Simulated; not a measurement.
# Cu4C4O12, PBE: a self-consistent calculation at fixed positions

Program: an electronic-structure code (development build), plane waves with its own PAW datasets. The cell is a known structure type with other elements put in, at an estimated volume. It was generated, and needn't be a real material.

## Input

Lengths are in Å, energies in eV and positions fractional. Keys for the starting density, mixing and convergence are left out.

```yaml
crystal:
  lattice:
    - [4.60221772, 0.0, 0.0]
    - [-2.30110836, 3.98563809, 0.0]
    - [0.0, -5.31417687, 9.60002415]
  atoms:
    - { symbol: Cu, position: [0.0, 0.0, 0.0] }
    - { symbol: Cu, position: [0.0, 0.0, 0.5] }
    - { symbol: Cu, position: [0.5, 0.0, 0.25] }
    - { symbol: Cu, position: [0.5, 0.0, 0.75] }
    - { symbol: C, position: [0.25, 0.5, 0.375] }
    - { symbol: C, position: [0.25, 0.5, 0.875] }
    - { symbol: C, position: [0.75, 0.5, 0.125] }
    - { symbol: C, position: [0.75, 0.5, 0.625] }
    - { symbol: O, position: [0.5264, 0.5, 0.375] }
    - { symbol: O, position: [0.5264, 0.5, 0.875] }
    - { symbol: O, position: [0.25, 0.7764, 0.375] }
    - { symbol: O, position: [0.25, 0.7764, 0.875] }
    - { symbol: O, position: [0.9736, 0.2236, 0.375] }
    - { symbol: O, position: [0.9736, 0.2236, 0.875] }
    - { symbol: O, position: [0.4736, 0.5, 0.125] }
    - { symbol: O, position: [0.4736, 0.5, 0.625] }
    - { symbol: O, position: [0.75, 0.2236, 0.125] }
    - { symbol: O, position: [0.75, 0.2236, 0.625] }
    - { symbol: O, position: [0.0264, 0.7764, 0.125] }
    - { symbol: O, position: [0.0264, 0.7764, 0.625] }
kpoints:
  mp_grid: { grid: [5, 5, 2], shift: [0.0, 0.0, 0.5] }
magnetization:
  spin_polarized: true
scf:
  occupations: { method: fermi_dirac }
hamiltonian:
  pseudopotentials: { kind: paw }
  xc: pbe
basis:
  ecutwfc: 420
```

## Result

- Free energy: -34303.0675 eV per cell, -1715.1534 eV per atom (its zero depends on the PAW datasets)
- Energy extrapolated to zero smearing: -34302.9330 eV per cell
- Valence electrons: 164
- k-points at the start of the run: 15
- Spin: collinear
- Total spin moment of the cell: about 3.9 μB

Electrons near each atom are the smooth valence density's integral over a sphere (radii in Å: Cu 1.40, C 1.06, O 0.95). The spheres may overlap, only waves up to 11 Å⁻¹ are summed, and the values aren't ionic charges. The spin moments are the program's own, from other spheres that don't overlap.

| Atom | Electrons | Spin moment, μB |
|---|---|---|
| Cu 1 | 18.70 | 0.62 |
| Cu 2 | 18.70 | 0.62 |
| Cu 3 | 18.70 | 0.62 |
| Cu 4 | 18.70 | 0.62 |
| C 5 | 6.13 | 0.00 |
| C 6 | 6.13 | 0.00 |
| C 7 | 6.13 | 0.00 |
| C 8 | 6.13 | 0.00 |
| O 9 | 6.01 | 0.07 |
| O 10 | 6.01 | 0.07 |
| O 11 | 6.01 | 0.07 |
| O 12 | 6.01 | 0.07 |
| O 13 | 6.01 | 0.07 |
| O 14 | 6.01 | 0.07 |
| O 15 | 6.01 | 0.07 |
| O 16 | 6.01 | 0.07 |
| O 17 | 6.01 | 0.07 |
| O 18 | 6.01 | 0.07 |
| O 19 | 6.01 | 0.07 |
| O 20 | 6.01 | 0.07 |

Long-wave Fourier components of the smooth valence density, as the integral over the cell of the density times exp(-iG·r), in electrons:

| h k l | d, Å | Re | Im |
|---|---|---|---|
| 1 0 -2 | 3.487 | 39.1 | 0.00 |
| 1 -1 2 | 3.487 | 39.1 | 0.00 |
| 0 1 0 | 3.487 | 39.1 | 0.00 |
| 0 1 -4 | 2.672 | 72.6 | 0.00 |
| 1 0 2 | 2.672 | 72.6 | 0.00 |
| 1 -1 -2 | 2.672 | 72.6 | 0.00 |
| 0 0 4 | 2.400 | 0.58 | 0.00 |
| 1 1 -2 | 2.301 | 37.6 | 0.00 |
| 1 -2 2 | 2.301 | 37.6 | 0.00 |
| 2 -1 0 | 2.301 | 37.6 | 0.00 |
| 1 -2 4 | 2.075 | 29.3 | 0.00 |
| 1 1 0 | 2.075 | 29.3 | 0.00 |
| 1 1 -4 | 2.075 | -29.3 | 0.00 |
| 1 -2 0 | 2.075 | -29.3 | 0.00 |

This state isn't known to be the ground state.
